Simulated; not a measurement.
# TiCoSn, PBE with spin-orbit coupling: a self-consistent calculation at fixed positions

Program: an electronic-structure code (development build), plane waves with its own PAW datasets. The cell matches entry 1527929 of the Crystallography Open Database, at 1.044 times its volume per atom.

## Input

Lengths are in Å, energies in eV and positions fractional. Keys for the starting density, mixing and convergence are left out.

```yaml
crystal:
  lattice:
    - [0.0, 3.04192648, 3.04192648]
    - [3.04192648, 0.0, 3.04192648]
    - [3.04192648, 3.04192648, 0.0]
  atoms:
    - { symbol: Ti, position: [0.25, 0.25, 0.25], spin: 1, spin_axis: [0.70711, 0.70711, 0.0] }
    - { symbol: Co, position: [0.0, 0.0, 0.0], spin: 3, spin_axis: [0.70711, 0.70711, 0.0] }
    - { symbol: Sn, position: [0.5, 0.5, 0.5] }
kpoints:
  mp_grid: { grid: [5, 5, 5], shift: [0.0, 0.0, 0.0] }
magnetization:
  noncollinear: true
  spin_orbit: true
scf:
  occupations: { method: gaussian, width: 0.0507 }
hamiltonian:
  pseudopotentials: { kind: paw_fr }
  xc: pbe
basis:
  ecutwfc: 420
```

## Result

- Free energy: -13651.5747 eV per cell, -4550.5249 eV per atom (its zero depends on the PAW datasets)
- Energy extrapolated to zero smearing: -13651.5728 eV per cell
- Valence electrons: 43
- k-points at the start of the run: 45
- Spin: spinor wavefunctions
- Total spin moment of the cell: about (0.6, 0.6, 0.0) μB

Electrons near each atom are the smooth valence density's integral over a sphere (radii in Å: Ti 1.40, Co 1.39, Sn 1.40). The spheres may overlap, only waves up to 11 Å⁻¹ are summed, and the values aren't ionic charges. The spin moments are the program's own, under a smooth weight round each atom that overlaps its neighbours', so an atom can show some of a neighbour's spin and they needn't add up to the total.

| Atom | Electrons | Spin moment (x, y, z), μB |
|---|---|---|
| Ti 1 | 11.16 | -0.12, -0.12, 0.00 |
| Co 2 | 16.42 | 0.71, 0.71, 0.00 |
| Sn 3 | 12.49 | 0.00, 0.00, 0.00 |

Long-wave Fourier components of the smooth valence density, as its integral over the cell times exp(-iG·r), in electrons:

| h k l | d, Å | Re | Im |
|---|---|---|---|
| 0 0 1 | 3.513 | 4.30 | -8.13 |
| 0 1 0 | 3.513 | 4.30 | -8.13 |
| 1 0 0 | 3.513 | 4.30 | -8.13 |
| 1 1 1 | 3.513 | 4.30 | 8.13 |
| 0 1 1 | 3.042 | 13.5 | 0.00 |
| 1 0 1 | 3.042 | 13.5 | 0.00 |
| 1 1 0 | 3.042 | 13.5 | 0.00 |
| 0 1 -1 | 2.151 | 21.1 | 0.00 |
| 1 0 -1 | 2.151 | 21.1 | 0.00 |
| 1 1 2 | 2.151 | 21.1 | 0.00 |
| 1 2 1 | 2.151 | 21.1 | 0.00 |
| 1 -1 0 | 2.151 | 21.1 | 0.00 |
| 2 1 1 | 2.151 | 21.1 | 0.00 |
| 0 1 2 | 1.834 | 4.23 | 4.24 |

This state isn't known to be the ground state.
